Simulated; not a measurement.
# PtOs2Cl6, HSE06: a self-consistent calculation at fixed positions

Program: an electronic-structure code (development build), plane waves with its own PAW datasets. The cell is a known structure type with other elements put in, at an estimated volume. It was generated, and needn't be a real material.

## Input

Lengths are in Å, energies in eV and positions fractional. Keys for the starting density, mixing and convergence are left out.

```yaml
crystal:
  lattice:
    - [0.0, 4.671155, 4.671155]
    - [4.671155, 0.0, 4.671155]
    - [4.671155, 4.671155, 0.0]
  atoms:
    - { symbol: Pt, position: [0.0, 0.0, 0.0] }
    - { symbol: Os, position: [0.25, 0.25, 0.25] }
    - { symbol: Os, position: [0.75, 0.75, 0.75] }
    - { symbol: Cl, position: [0.77, 0.23, 0.23] }
    - { symbol: Cl, position: [0.23, 0.77, 0.23] }
    - { symbol: Cl, position: [0.23, 0.77, 0.77] }
    - { symbol: Cl, position: [0.77, 0.23, 0.77] }
    - { symbol: Cl, position: [0.23, 0.23, 0.77] }
    - { symbol: Cl, position: [0.77, 0.77, 0.23] }
kpoints:
  mp_grid: { grid: [2, 2, 2], shift: [0, 0, 0] }
magnetization:
  spin_polarized: false
scf:
  occupations: { method: fermi_dirac }
hamiltonian:
  pseudopotentials: { kind: paw }
  xc: hse06
basis:
  ecutwfc: 420
```

## Result

The hybrid ran on the mesh above. Its free energy and density were then corrected to a 4×4×4 mesh, by adding the change that a PBE run showed between the two meshes.

- Free energy: -41761.5726 eV per cell, -4640.1747 eV per atom (its zero depends on the PAW datasets)
- Valence electrons: 92
- k-points at the start of the run: 3
- Spin: not polarised

Electrons near each atom are the smooth valence density's integral over a sphere (radii in Å: Pt 1.40, Os 1.40, Cl 1.28). The spheres may overlap, only waves up to 11 Å⁻¹ are summed, and the values aren't ionic charges.

| Atom | Electrons |
|---|---|
| Pt 1 | 18.18 |
| Os 2 | 14.09 |
| Os 3 | 14.09 |
| Cl 4 | 6.36 |
| Cl 5 | 6.36 |
| Cl 6 | 6.36 |
| Cl 7 | 6.36 |
| Cl 8 | 6.36 |
| Cl 9 | 6.36 |

Long-wave Fourier components of the smooth valence density, as its integral over the cell times exp(-iG·r), in electrons:

| h k l | d, Å | Re | Im |
|---|---|---|---|
| 0 0 1 | 5.394 | 19.3 | 0.00 |
| 0 1 0 | 5.394 | 19.3 | 0.00 |
| 1 0 0 | 5.394 | 19.3 | 0.00 |
| 1 1 1 | 5.394 | 19.3 | 0.00 |
| 0 1 1 | 4.671 | 0.14 | 0.00 |
| 1 0 1 | 4.671 | 0.14 | 0.00 |
| 1 1 0 | 4.671 | 0.14 | 0.00 |
| 1 2 1 | 3.303 | 23.8 | 0.00 |
| 2 1 1 | 3.303 | 23.8 | 0.00 |
| 0 1 -1 | 3.303 | 23.8 | 0.00 |
| 1 0 -1 | 3.303 | 23.8 | 0.00 |
| 1 1 2 | 3.303 | 23.8 | 0.00 |
| 1 -1 0 | 3.303 | 23.8 | 0.00 |
| 0 1 2 | 2.817 | 9.34 | 0.00 |

This state isn't known to be the ground state.
